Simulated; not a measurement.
# Ni2Cl4, PBE: a self-consistent calculation at fixed positions

Program: an electronic-structure code (development build), plane waves with its own PAW datasets. The cell is a known structure type with other elements put in, at an estimated volume. It was generated, and needn't be a real material.

## Input

Lengths are in Å, energies in eV and positions fractional. Keys for the starting density, mixing and convergence are left out.

```yaml
crystal:
  lattice:
    - [5.77191179, 0.0, 0.0]
    - [0.0, 5.77191179, 0.0]
    - [0.0, 0.0, 3.7941759]
  atoms:
    - { symbol: Ni, position: [0.0, 0.0, 0.0], spin: 2.0 }
    - { symbol: Ni, position: [0.5, 0.5, 0.5], spin: -2.0 }
    - { symbol: Cl, position: [0.304, 0.304, 0.0] }
    - { symbol: Cl, position: [0.696, 0.696, 0.0] }
    - { symbol: Cl, position: [0.804, 0.196, 0.5] }
    - { symbol: Cl, position: [0.196, 0.804, 0.5] }
kpoints:
  mp_grid: { grid: [3, 3, 5], shift: [0.0, 0.0, 0.0] }
magnetization:
  spin_polarized: true
scf:
  occupations: { method: fermi_dirac }
hamiltonian:
  pseudopotentials: { kind: paw }
  xc: pbe
basis:
  ecutwfc: 420
```

## Result

- Free energy: -16000.5997 eV per cell, -2666.7666 eV per atom (its zero depends on the PAW datasets)
- Energy extrapolated to zero smearing: -16000.5945 eV per cell
- Valence electrons: 64
- k-points at the start of the run: 12
- Spin: collinear
- Total spin moment of the cell: about 0.0 μB

Electrons near each atom are the smooth valence density's integral over a sphere (radii in Å: Ni 1.38, Cl 1.28). The spheres may overlap, only waves up to 11 Å⁻¹ are summed, and the values aren't ionic charges. The spin moments are the program's own, from other spheres that don't overlap.

| Atom | Electrons | Spin moment, μB |
|---|---|---|
| Ni 1 | 17.07 | 1.42 |
| Ni 2 | 17.07 | -1.42 |
| Cl 3 | 6.19 | -0.06 |
| Cl 4 | 6.19 | -0.06 |
| Cl 5 | 6.19 | 0.06 |
| Cl 6 | 6.19 | 0.06 |

Long-wave Fourier components of the smooth valence density, as its integral over the cell times exp(-iG·r), in electrons:

| h k l | d, Å | Re | Im |
|---|---|---|---|
| 1 1 0 | 4.081 | 32.1 | 0.00 |
| 1 -1 0 | 4.081 | 32.1 | 0.00 |
| 0 1 1 | 3.171 | 22.6 | 0.00 |
| 0 1 -1 | 3.171 | 22.6 | 0.00 |
| 1 0 1 | 3.171 | 22.6 | 0.00 |
| 1 0 -1 | 3.171 | 22.6 | 0.00 |
| 0 2 0 | 2.886 | 16.3 | 0.00 |
| 2 0 0 | 2.886 | 16.3 | 0.00 |
| 1 1 1 | 2.779 | -11.0 | 0.00 |
| 1 1 -1 | 2.779 | -11.0 | 0.00 |
| 1 -1 1 | 2.779 | 11.0 | 0.00 |
| 1 -1 -1 | 2.779 | 11.0 | 0.00 |
| 1 2 0 | 2.581 | 6.46 | 0.00 |
| 1 -2 0 | 2.581 | -6.46 | 0.00 |

This state isn't known to be the ground state.
